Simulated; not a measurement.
# BiAgCs2Br6, PBE with spin-orbit coupling: a self-consistent calculation at fixed positions

Program: an electronic-structure code (development build), plane waves with its own PAW datasets. The cell is strained, with displaced atoms. It was generated, and needn't be a real material.

## Input

Lengths are in Å, energies in eV and positions fractional. Keys for the starting density, mixing and convergence are left out.

```yaml
crystal:
  lattice:
    - [-0.151716, 5.73808, 5.685959]
    - [5.349758, -0.005492, 5.539736]
    - [5.436987, 5.679086, -0.092721]
  atoms:
    - { symbol: Bi, position: [0.98924, 0.981471, 0.018004] }
    - { symbol: Ag, position: [0.481841, 0.483386, 0.493155] }
    - { symbol: Cs, position: [0.235896, 0.209776, 0.296456] }
    - { symbol: Cs, position: [0.753495, 0.701993, 0.69723] }
    - { symbol: Br, position: [0.329663, 0.690317, 0.245841] }
    - { symbol: Br, position: [0.249196, 0.781374, 0.689344] }
    - { symbol: Br, position: [0.750772, 0.227744, 0.726135] }
    - { symbol: Br, position: [0.726555, 0.281853, 0.221423] }
    - { symbol: Br, position: [0.254022, 0.22646, 0.738301] }
    - { symbol: Br, position: [0.736572, 0.803699, 0.23355] }
kpoints:
  mp_grid: { grid: [3, 3, 3], shift: [0.0, 0.5, 0.5] }
magnetization:
  noncollinear: true
  spin_orbit: true
scf:
  occupations: { method: fermi_dirac }
hamiltonian:
  pseudopotentials: { kind: paw_fr }
  xc: pbe
basis:
  ecutwfc: 420
```

## Result

- Free energy: -48091.8526 eV per cell, -4809.1853 eV per atom (its zero depends on the PAW datasets)
- Energy extrapolated to zero smearing: -48091.8497 eV per cell
- Valence electrons: 94
- k-points at the start of the run: 14
- Spin: spinor wavefunctions, with every site's spin moment under 0.01 μB

Electrons near each atom are the smooth valence density's integral over a sphere (radii in Å: Bi 1.40, Ag 1.40, Cs 1.40, Br 1.40). The spheres may overlap, only waves up to 11 Å⁻¹ are summed, and the values aren't ionic charges.

| Atom | Electrons |
|---|---|
| Bi 1 | 12.74 |
| Ag 2 | 18.13 |
| Cs 3 | 6.69 |
| Cs 4 | 6.68 |
| Br 5 | 6.21 |
| Br 6 | 6.10 |
| Br 7 | 6.05 |
| Br 8 | 6.11 |
| Br 9 | 6.10 |
| Br 10 | 6.19 |

Long-wave Fourier components of the smooth valence density, as its integral over the cell times exp(-iG·r), in electrons:

| h k l | d, Å | Re | Im |
|---|---|---|---|
| 1 0 0 | 6.617 | -8.01 | -0.58 |
| 0 0 1 | 6.526 | -10.5 | -2.46 |
| 0 1 0 | 6.388 | -3.42 | -1.11 |
| 1 1 1 | 6.378 | -1.06 | -2.59 |
| 1 0 1 | 5.711 | 27.2 | 8.35 |
| 1 1 0 | 5.655 | 27.2 | 1.32 |
| 0 1 1 | 5.465 | 27.0 | 1.79 |
| 2 1 1 | 4.037 | 24.3 | 12.9 |
| 1 0 -1 | 4.017 | 24.4 | 2.39 |
| 0 1 -1 | 4.000 | 24.2 | 1.61 |
| 1 -1 0 | 3.971 | 26.5 | 0.04 |
| 1 1 2 | 3.926 | 23.6 | 2.46 |
| 1 2 1 | 3.848 | 22.1 | 15.6 |
| 2 0 1 | 3.460 | -0.35 | -5.18 |

This state isn't known to be the ground state.
